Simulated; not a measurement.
# W4Hf2, a composed functional: a self-consistent calculation at fixed positions

Program: an electronic-structure code (development build), plane waves with its own PAW datasets. The cell matches entry 1537908 of the Crystallography Open Database, at 0.975 times its volume per atom.

## Input

Lengths are in Å, energies in eV and positions fractional. Keys for the starting density, mixing and convergence are left out.

```yaml
crystal:
  lattice:
    - [0.0, 3.76317645, 3.76317645]
    - [3.76317645, 0.0, 3.76317645]
    - [3.76317645, 3.76317645, 0.0]
  atoms:
    - { symbol: W, position: [0.625, 0.625, 0.625] }
    - { symbol: W, position: [0.125, 0.625, 0.625] }
    - { symbol: W, position: [0.625, 0.625, 0.125] }
    - { symbol: W, position: [0.625, 0.125, 0.625] }
    - { symbol: Hf, position: [0.0, 0.0, 0.0] }
    - { symbol: Hf, position: [0.25, 0.25, 0.25] }
kpoints:
  mp_grid: { grid: [4, 4, 4], shift: [0.0, 0.0, 0.0] }
magnetization:
  spin_polarized: false
scf:
  occupations: { method: fermi_dirac, width: 0.0863 }
  lower_state_search: "off"
hamiltonian:
  pseudopotentials: { kind: paw }
  xc: { exchange: slater, correlation: vwn5 }
basis:
  ecutwfc: 420
```

## Result

- Free energy: -71479.1877 eV per cell, -11913.1980 eV per atom (its zero depends on the PAW datasets)
- Energy extrapolated to zero smearing: -71479.1728 eV per cell
- Valence electrons: 108
- k-points at the start of the run: 8
- Spin: not polarised

Electrons near each atom are the smooth valence density's integral over a sphere (radii in Å: W 1.40, Hf 1.40). The spheres may overlap, only waves up to 11 Å⁻¹ are summed, and the values aren't ionic charges.

| Atom | Electrons |
|---|---|
| W 1 | 12.79 |
| W 2 | 12.79 |
| W 3 | 12.79 |
| W 4 | 12.79 |
| Hf 5 | 23.99 |
| Hf 6 | 23.99 |

Long-wave Fourier components of the smooth valence density, as its integral over the cell times exp(-iG·r), in electrons:

| h k l | d, Å | Re | Im |
|---|---|---|---|
| 0 0 1 | 4.345 | 6.72 | -6.72 |
| 0 1 0 | 4.345 | 6.72 | -6.72 |
| 1 0 0 | 4.345 | 6.72 | -6.72 |
| 1 1 1 | 4.345 | 6.72 | 6.72 |
| 0 1 -1 | 2.661 | 31.9 | 0.00 |
| 1 0 -1 | 2.661 | 31.9 | 0.00 |
| 1 1 2 | 2.661 | 31.9 | 0.00 |
| 1 2 1 | 2.661 | 31.9 | 0.00 |
| 1 -1 0 | 2.661 | 31.9 | 0.00 |
| 2 1 1 | 2.661 | 31.9 | 0.00 |
| 0 1 2 | 2.269 | 20.8 | 20.8 |
| 0 2 1 | 2.269 | 20.8 | 20.8 |
| 1 0 2 | 2.269 | 20.8 | 20.8 |
| 1 1 -1 | 2.269 | 20.8 | -20.8 |

This state isn't known to be the ground state.
